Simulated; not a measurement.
# ThH2, HSE06: a self-consistent calculation at fixed positions

Program: an electronic-structure code (development build), plane waves with its own PAW datasets. The cell is a known structure type with other elements put in, then strained and with its atoms displaced. It was generated, and needn't be a real material.

## Input

Lengths are in Å, energies in eV and positions fractional. Keys for the starting density, mixing and convergence are left out.

```yaml
crystal:
  lattice:
    - [-1.998173, 2.031464, 2.589013]
    - [2.010614, -2.129997, 2.676772]
    - [2.006124, 2.137948, -2.666933]
  atoms:
    - { symbol: Th, position: [0.022119, 0.983811, 0.00419] }
    - { symbol: H, position: [0.780554, 0.272662, 0.525062] }
    - { symbol: H, position: [0.247174, 0.739861, 0.512957] }
kpoints:
  mp_grid: { grid: [3, 3, 4], shift: [0, 0, 0] }
magnetization:
  spin_polarized: false
scf:
  occupations: { method: fermi_dirac, width: 0.036 }
hamiltonian:
  pseudopotentials: { kind: paw }
  xc: hse06
basis:
  ecutwfc: 420
```

## Result

The hybrid ran on the mesh above. Its free energy and density were then corrected to a 6×6×6 mesh, by adding the change that a PBE run showed between the two meshes.

- Free energy: -13269.3526 eV per cell, -4423.1175 eV per atom (its zero depends on the PAW datasets)
- Valence electrons: 14
- k-points at the start of the run: 19
- Spin: not polarised

Electrons near each atom are the smooth valence density's integral over a sphere (radii in Å: Th 1.40, H 0.66). The spheres may overlap, only waves up to 11 Å⁻¹ are summed, and the values aren't ionic charges.

| Atom | Electrons |
|---|---|
| Th 1 | 8.42 |
| H 2 | 0.68 |
| H 3 | 0.68 |

Long-wave Fourier components of the smooth valence density, as its integral over the cell times exp(-iG·r), in electrons:

| h k l | d, Å | Re | Im |
|---|---|---|---|
| 0 1 -1 | 3.328 | 4.56 | 0.58 |
| 1 0 0 | 3.209 | 4.29 | -0.59 |
| 0 1 0 | 3.201 | 3.95 | 0.44 |
| 1 0 -1 | 3.186 | 3.97 | -0.47 |
| 0 0 1 | 2.898 | 2.14 | 0.08 |
| 1 -1 0 | 2.886 | 1.99 | -0.78 |
| 1 1 -1 | 2.631 | 1.56 | -0.02 |
| 1 -1 1 | 2.084 | 2.19 | -0.49 |
| 1 -1 -1 | 2.008 | 1.99 | -0.13 |
| 0 2 -1 | 1.974 | 1.90 | 0.26 |
| 1 1 -2 | 1.970 | 1.90 | 0.12 |
| 1 1 0 | 1.927 | 1.74 | -0.15 |
| 2 0 -1 | 1.917 | 1.70 | -0.25 |
| 0 1 -2 | 1.765 | 0.39 | 0.05 |

This state isn't known to be the ground state.
